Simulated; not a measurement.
# Ni2Y2Si2, PBE: a self-consistent calculation at fixed positions

Program: an electronic-structure code (development build), plane waves with its own PAW datasets. The cell is a known structure type with other elements put in, then strained and with its atoms displaced. It was generated, and needn't be a real material.

## Input

Lengths are in Å, energies in eV and positions fractional. Keys for the starting density, mixing and convergence are left out.

```yaml
crystal:
  lattice:
    - [4.186087, -0.014435, -0.001448]
    - [-2.105545, 3.626015, -0.012591]
    - [-0.002601, -0.027614, 7.544936]
  atoms:
    - { symbol: Ni, position: [0.334457, 0.662859, 0.252041] }
    - { symbol: Ni, position: [0.646102, 0.324158, 0.751394] }
    - { symbol: "Y", position: [0.004335, 8.5e-05, 0.99564] }
    - { symbol: "Y", position: [0.989622, 0.008828, 0.503425] }
    - { symbol: Si, position: [0.328569, 0.67534, 0.752737] }
    - { symbol: Si, position: [0.670634, 0.331331, 0.247839] }
kpoints:
  mp_grid: { grid: [5, 5, 3], shift: [0.5, 0.0, 0.0] }
magnetization:
  spin_polarized: false
scf:
  occupations: { method: fermi_dirac }
  lower_state_search: "off"
hamiltonian:
  pseudopotentials: { kind: paw }
  xc: pbe
basis:
  ecutwfc: 420
```

## Result

- Free energy: -20653.0649 eV per cell, -3442.1775 eV per atom (its zero depends on the PAW datasets)
- Energy extrapolated to zero smearing: -20652.9767 eV per cell
- Valence electrons: 66
- k-points at the start of the run: 38
- Spin: not polarised

Electrons near each atom are the smooth valence density's integral over a sphere (radii in Å: Ni 1.38, Y 1.40, Si 1.40). The spheres may overlap, only waves up to 11 Å⁻¹ are summed, and the values aren't ionic charges.

| Atom | Electrons |
|---|---|
| Ni 1 | 17.70 |
| Ni 2 | 17.74 |
| Y 3 | 8.86 |
| Y 4 | 8.84 |
| Si 5 | 3.44 |
| Si 6 | 3.41 |

Long-wave Fourier components of the smooth valence density, as its integral over the cell times exp(-iG·r), in electrons:

| h k l | d, Å | Re | Im |
|---|---|---|---|
| 0 0 1 | 7.545 | 0.03 | 0.47 |
| 0 0 2 | 3.772 | -20.5 | 0.74 |
| 1 -1 0 | 3.635 | -2.64 | 0.29 |
| 0 1 0 | 3.619 | -3.21 | -0.91 |
| 1 0 0 | 3.613 | -5.39 | -0.78 |
| 1 -1 1 | 3.278 | 23.0 | -0.38 |
| 0 1 -1 | 3.272 | -22.3 | -1.30 |
| 1 -1 -1 | 3.270 | -22.9 | -1.85 |
| 1 0 -1 | 3.264 | 21.1 | 0.88 |
| 0 1 1 | 3.253 | 22.4 | 1.40 |
| 1 0 1 | 3.253 | -21.1 | -1.44 |
| 1 -1 2 | 2.621 | 20.9 | 0.45 |
| 0 1 -2 | 2.621 | 21.8 | 0.47 |
| 1 0 -2 | 2.615 | 23.3 | 1.27 |

This state isn't known to be the ground state.
